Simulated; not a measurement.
# SrNiO3, a composed functional: a self-consistent calculation at fixed positions

Program: an electronic-structure code (development build), plane waves with its own PAW datasets. The cell is a known structure type with other elements put in, at an estimated volume. It was generated, and needn't be a real material.

## Input

Lengths are in Å, energies in eV and positions fractional. Keys for the starting density, mixing and convergence are left out.

```yaml
crystal:
  lattice:
    - [3.842294, 0.0, 0.0]
    - [0.0, 3.842294, 0.0]
    - [0.0, 0.0, 3.842294]
  atoms:
    - { symbol: Sr, position: [0.0, 0.0, 0.0] }
    - { symbol: Ni, position: [0.5, 0.5, 0.5], spin: 2.0 }
    - { symbol: O, position: [0.5, 0.5, 0.0] }
    - { symbol: O, position: [0.0, 0.5, 0.5] }
    - { symbol: O, position: [0.5, 0.0, 0.5] }
kpoints:
  mp_grid: { grid: [5, 5, 5], shift: [0, 0, 0] }
magnetization:
  spin_polarized: true
scf:
  occupations: { method: fermi_dirac, width: 0.0202 }
hamiltonian:
  pseudopotentials: { kind: paw }
  xc:
    exchange: pbe
    correlation: pbe
    exx: [{ coeff: 0.337, omega: 0.79 }, { coeff: 0.129 }]
basis:
  ecutwfc: 420
```

## Result

- Free energy: -11086.0097 eV per cell, -2217.2019 eV per atom (its zero depends on the PAW datasets)
- Energy extrapolated to zero smearing: -11086.0095 eV per cell
- Valence electrons: 46
- k-points at the start of the run: 10
- Spin: collinear
- Total spin moment of the cell: about 0.0 μB

Electrons near each atom are the smooth valence density's integral over a sphere (radii in Å: Sr 1.40, Ni 1.38, O 0.95). The spheres may overlap, only waves up to 11 Å⁻¹ are summed, and the values aren't ionic charges. The spin moments are the program's own, from other spheres that don't overlap.

| Atom | Electrons | Spin moment, μB |
|---|---|---|
| Sr 1 | 7.98 | 0.01 |
| Ni 2 | 18.51 | 1.15 |
| O 3 | 5.65 | -0.37 |
| O 4 | 5.65 | -0.37 |
| O 5 | 5.63 | -0.43 |

Long-wave Fourier components of the smooth valence density, as the integral over the cell of the density times exp(-iG·r), in electrons:

| h k l | d, Å | Re | Im |
|---|---|---|---|
| 0 0 1 | 3.842 | -13.8 | 0.00 |
| 0 1 0 | 3.842 | -13.8 | 0.00 |
| 1 0 0 | 3.842 | -13.8 | 0.00 |
| 0 1 1 | 2.717 | 12.6 | 0.00 |
| 0 1 -1 | 2.717 | 12.6 | 0.00 |
| 1 0 1 | 2.717 | 12.6 | 0.00 |
| 1 0 -1 | 2.717 | 12.6 | 0.00 |
| 1 1 0 | 2.717 | 12.6 | 0.00 |
| 1 -1 0 | 2.717 | 12.6 | 0.00 |
| 1 1 1 | 2.218 | 1.93 | 0.00 |
| 1 1 -1 | 2.218 | 1.93 | 0.00 |
| 1 -1 1 | 2.218 | 1.93 | 0.00 |
| 1 -1 -1 | 2.218 | 1.93 | 0.00 |
| 0 0 2 | 1.921 | 20.6 | 0.00 |

This state isn't known to be the ground state.
